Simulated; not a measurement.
# Nd2Ni2Li2, PBE: a self-consistent calculation at fixed positions

Program: an electronic-structure code (development build), plane waves with its own PAW datasets. The cell is a known structure type with other elements put in, at an estimated volume. It was generated, and needn't be a real material.

## Input

Lengths are in Å, energies in eV and positions fractional. Keys for the starting density, mixing and convergence are left out.

```yaml
crystal:
  lattice:
    - [4.00434094, 0.0, 0.0]
    - [0.0, 4.00434094, 0.0]
    - [0.0, 0.0, 6.71155935]
  atoms:
    - { symbol: Nd, position: [0.25, 0.25, 0.23626] }
    - { symbol: Nd, position: [0.75, 0.75, 0.76374] }
    - { symbol: Ni, position: [0.75, 0.25, 0.0] }
    - { symbol: Ni, position: [0.25, 0.75, 0.0] }
    - { symbol: Li, position: [0.25, 0.25, 0.655] }
    - { symbol: Li, position: [0.75, 0.75, 0.345] }
kpoints:
  mp_grid: { grid: [5, 5, 3], shift: [0.5, 0.5, 0.5] }
magnetization:
  spin_polarized: true
scf:
  occupations: { method: fermi_dirac, width: 0.0948 }
hamiltonian:
  pseudopotentials: { kind: paw }
  xc: pbe
basis:
  ecutwfc: 420
```

## Result

- Free energy: -26748.6769 eV per cell, -4458.1128 eV per atom (its zero depends on the PAW datasets)
- Energy extrapolated to zero smearing: -26748.5270 eV per cell
- Valence electrons: 70
- k-points at the start of the run: 38 (the crystal's symmetry wasn't imposed)
- Spin: collinear
- Total spin moment of the cell: about 7.6 μB

Electrons near each atom are the smooth valence density's integral over a sphere (radii in Å: Nd 1.40, Ni 1.38, Li 1.40). The spheres may overlap, only waves up to 11 Å⁻¹ are summed, and the values aren't ionic charges. The spin moments are the program's own, from other spheres that don't overlap.

| Atom | Electrons | Spin moment, μB |
|---|---|---|
| Nd 1 | 11.92 | 3.16 |
| Nd 2 | 11.92 | 3.16 |
| Ni 3 | 17.85 | -0.02 |
| Ni 4 | 17.85 | -0.02 |
| Li 5 | 2.79 | 0.11 |
| Li 6 | 2.79 | 0.11 |

Long-wave Fourier components of the smooth valence density, as its integral over the cell times exp(-iG·r), in electrons:

| h k l | d, Å | Re | Im |
|---|---|---|---|
| 0 0 1 | 6.712 | 33.0 | 0.00 |
| 0 1 1 | 3.439 | -12.0 | 0.00 |
| 0 1 -1 | 3.439 | 12.0 | 0.00 |
| 1 0 1 | 3.439 | -12.0 | -0.01 |
| 1 0 -1 | 3.439 | 12.0 | 0.01 |
| 0 0 2 | 3.356 | 12.6 | 0.00 |
| 1 1 0 | 2.832 | 10.7 | -0.01 |
| 1 -1 0 | 2.832 | -10.7 | 0.01 |
| 1 1 1 | 2.609 | 26.1 | 0.00 |
| 1 1 -1 | 2.609 | 26.1 | 0.00 |
| 1 -1 1 | 2.609 | -26.1 | 0.00 |
| 1 -1 -1 | 2.609 | -26.1 | 0.00 |
| 0 1 2 | 2.572 | -4.85 | 0.00 |
| 0 1 -2 | 2.572 | 4.85 | 0.00 |

This state isn't known to be the ground state. An open f shell has many self-consistent states, and a run often ends in a higher one.
